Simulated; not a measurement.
# H2Se, PBE: a self-consistent calculation at fixed positions

Program: an electronic-structure code (development build), plane waves with its own PAW datasets. The cell matches entry 1539482 of the Crystallography Open Database, at 1.017 times its volume per atom.

## Input

Lengths are in Å, energies in eV and positions fractional. Keys for the starting density, mixing and convergence are left out.

```yaml
crystal:
  lattice:
    - [0.0, 3.003491, 3.003491]
    - [3.003491, 0.0, 3.003491]
    - [3.003491, 3.003491, 0.0]
  atoms:
    - { symbol: H, position: [0.25, 0.25, 0.25] }
    - { symbol: H, position: [0.75, 0.75, 0.75] }
    - { symbol: Se, position: [0.0, 0.0, 0.0] }
kpoints:
  mp_grid: { grid: [5, 5, 5], shift: [0.0, 0.0, 0.0] }
magnetization:
  spin_polarized: false
scf:
  occupations: { method: fermi_dirac }
  lower_state_search: "off"
hamiltonian:
  pseudopotentials: { kind: paw }
  xc: pbe
basis:
  ecutwfc: 420
```

## Result

- Free energy: -5496.7378 eV per cell, -1832.2459 eV per atom (its zero depends on the PAW datasets)
- Energy extrapolated to zero smearing: -5496.7017 eV per cell
- Valence electrons: 18
- k-points at the start of the run: 10
- Spin: not polarised

Electrons near each atom are the smooth valence density's integral over a sphere (radii in Å: H 0.66, Se 1.40). The spheres may overlap, only waves up to 11 Å⁻¹ are summed, and the values aren't ionic charges.

| Atom | Electrons |
|---|---|
| H 1 | 0.40 |
| H 2 | 0.40 |
| Se 3 | 14.50 |

Long-wave Fourier components of the smooth valence density, as its integral over the cell times exp(-iG·r), in electrons:

| h k l | d, Å | Re | Im |
|---|---|---|---|
| 0 0 1 | 3.468 | 11.7 | 0.00 |
| 0 1 0 | 3.468 | 11.7 | 0.00 |
| 1 0 0 | 3.468 | 11.7 | 0.00 |
| 1 1 1 | 3.468 | 11.7 | 0.00 |
| 0 1 1 | 3.003 | 9.66 | 0.00 |
| 1 0 1 | 3.003 | 9.66 | 0.00 |
| 1 1 0 | 3.003 | 9.66 | 0.00 |
| 0 1 -1 | 2.124 | 8.88 | 0.00 |
| 1 0 -1 | 2.124 | 8.88 | 0.00 |
| 1 1 2 | 2.124 | 8.88 | 0.00 |
| 1 2 1 | 2.124 | 8.88 | 0.00 |
| 1 -1 0 | 2.124 | 8.88 | 0.00 |
| 2 1 1 | 2.124 | 8.88 | 0.00 |
| 0 1 2 | 1.811 | 7.03 | 0.00 |

This state isn't known to be the ground state.
